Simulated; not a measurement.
# Yb3, PBE: a self-consistent calculation at fixed positions

Program: an electronic-structure code (development build), plane waves with its own PAW datasets. The cell is a crystal's, with a point defect. It was generated, and needn't be a real material.

## Input

Lengths are in Å, energies in eV and positions fractional. Keys for the starting density, mixing and convergence are left out.

```yaml
crystal:
  lattice:
    - [5.151568, 2.900601, 0.081102]
    - [-1.7418, 2.943228, 0.03472]
    - [0.036693, 0.084617, 5.904634]
  atoms:
    - { symbol: Yb, position: [0.165557, 0.597317, 0.342308] }
    - { symbol: Yb, position: [0.709099, 0.855172, 0.306341] }
    - { symbol: Yb, position: [0.291945, 0.008918, 0.746887] }
kpoints:
  mp_grid: { grid: [3, 5, 3], shift: [0.5, 0.5, 0.5] }
magnetization:
  spin_polarized: false
scf:
  occupations: { method: fermi_dirac }
  lower_state_search: "off"
hamiltonian:
  pseudopotentials: { kind: paw }
  xc: pbe
basis:
  ecutwfc: 420
```

## Result

- Free energy: -41382.8723 eV per cell, -13794.2908 eV per atom (its zero depends on the PAW datasets)
- Energy extrapolated to zero smearing: -41382.7444 eV per cell
- Valence electrons: 72
- k-points at the start of the run: 23
- Spin: not polarised

Electrons near each atom are the smooth valence density's integral over a sphere (radii in Å: Yb 1.40). The spheres may overlap, only waves up to 11 Å⁻¹ are summed, and the values aren't ionic charges.

| Atom | Electrons |
|---|---|
| Yb 1 | 22.19 |
| Yb 2 | 22.05 |
| Yb 3 | 22.06 |

Long-wave Fourier components of the smooth valence density, as its integral over the cell times exp(-iG·r), in electrons:

| h k l | d, Å | Re | Im |
|---|---|---|---|
| 1 0 0 | 5.909 | -0.13 | -18.3 |
| 0 0 1 | 5.902 | -19.6 | -16.5 |
| 1 0 1 | 4.233 | 18.6 | -5.48 |
| 1 0 -1 | 4.122 | -25.4 | 11.6 |
| 0 1 0 | 3.419 | 13.9 | 22.9 |
| 1 -1 0 | 2.988 | -8.28 | 3.70 |
| 0 1 1 | 2.984 | 24.4 | 8.39 |
| 2 0 0 | 2.955 | -36.2 | -13.8 |
| 0 0 2 | 2.951 | -35.1 | 25.0 |
| 0 1 -1 | 2.933 | -17.2 | -27.4 |
| 1 1 0 | 2.931 | -18.6 | 7.03 |
| 2 0 1 | 2.671 | -17.0 | 15.1 |
| 1 -1 -1 | 2.670 | -27.2 | -7.12 |
| 1 0 2 | 2.669 | 5.57 | 13.3 |

This state isn't known to be the ground state.
